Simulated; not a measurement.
# Na4Li2Cl9, RPBE: a self-consistent calculation at fixed positions

Program: an electronic-structure code (development build), plane waves with its own PAW datasets. The cell is a crystal's, with a point defect. It was generated, and needn't be a real material.

## Input

Lengths are in Å, energies in eV and positions fractional. Keys for the starting density, mixing and convergence are left out.

```yaml
crystal:
  lattice:
    - [7.418904, -0.038228, -0.082138]
    - [-0.00365, 6.539681, 0.134383]
    - [-0.175481, 0.134828, 8.21222]
  atoms:
    - { symbol: Na, position: [0.481945, 0.021385, 0.170816] }
    - { symbol: Na, position: [0.044763, 0.479396, 0.463438] }
    - { symbol: Na, position: [0.58441, 0.064419, 0.679951] }
    - { symbol: Na, position: [0.909523, 0.553842, 0.910228] }
    - { symbol: Li, position: [0.36805, 0.560805, 0.891639] }
    - { symbol: Li, position: [0.120548, 0.041861, 0.825906] }
    - { symbol: Cl, position: [0.536869, 0.479281, 0.440957] }
    - { symbol: Cl, position: [0.015218, 0.984366, 0.180542] }
    - { symbol: Cl, position: [0.884274, 0.278169, 0.708518] }
    - { symbol: Cl, position: [0.70053, 0.761402, 0.443698] }
    - { symbol: Cl, position: [0.345956, 0.232172, 0.45789] }
    - { symbol: Cl, position: [0.190818, 0.677603, 0.167079] }
    - { symbol: Cl, position: [0.776416, 0.228083, 0.204928] }
    - { symbol: Cl, position: [0.364058, 0.21082, 0.933251] }
    - { symbol: Cl, position: [0.627899, 0.753369, 0.918398] }
kpoints:
  mp_grid: { grid: [3, 3, 3], shift: [0.0, 0.5, 0.0] }
magnetization:
  spin_polarized: false
scf:
  occupations: { method: fermi_dirac }
  lower_state_search: "off"
hamiltonian:
  pseudopotentials: { kind: paw }
  xc: rpbe
total_charge: -1
basis:
  ecutwfc: 420
```

## Result

- Free energy: -16129.5956 eV per cell, -1075.3064 eV per atom (its zero depends on the PAW datasets)
- Energy extrapolated to zero smearing: -16129.4682 eV per cell
- Valence electrons: 106
- k-points at the start of the run: 14
- Spin: not polarised

Electrons near each atom are the smooth valence density's integral over a sphere (radii in Å: Na 1.40, Li 1.40, Cl 1.28). The spheres may overlap, only waves up to 11 Å⁻¹ are summed, and the values aren't ionic charges.

| Atom | Electrons |
|---|---|
| Na 1 | 8.33 |
| Na 2 | 8.18 |
| Na 3 | 8.25 |
| Na 4 | 8.33 |
| Li 5 | 2.70 |
| Li 6 | 2.57 |
| Cl 7 | 6.32 |
| Cl 8 | 6.21 |
| Cl 9 | 6.30 |
| Cl 10 | 6.25 |
| Cl 11 | 6.32 |
| Cl 12 | 6.24 |
| Cl 13 | 6.24 |
| Cl 14 | 6.32 |
| Cl 15 | 6.29 |

Long-wave Fourier components of the smooth valence density, as its integral over the cell times exp(-iG·r), in electrons:

| h k l | d, Å | Re | Im |
|---|---|---|---|
| 0 0 1 | 8.205 | 2.16 | -5.13 |
| 1 0 0 | 7.415 | -6.07 | 7.82 |
| 0 1 0 | 6.537 | -0.17 | -8.94 |
| 1 0 -1 | 5.592 | 9.71 | -2.20 |
| 1 0 1 | 5.415 | -4.72 | -3.69 |
| 0 1 1 | 5.207 | 13.2 | 3.51 |
| 0 1 -1 | 5.023 | 3.53 | 11.8 |
| 1 -1 0 | 4.915 | -12.6 | -2.41 |
| 1 1 0 | 4.892 | -20.2 | 3.45 |
| 1 -1 -1 | 4.311 | -1.39 | -6.47 |
| 1 1 1 | 4.213 | 7.76 | -13.7 |
| 1 1 -1 | 4.190 | -2.26 | 6.09 |
| 1 -1 1 | 4.128 | -5.18 | -5.97 |
| 0 0 2 | 4.103 | 3.47 | 5.37 |

This state isn't known to be the ground state.
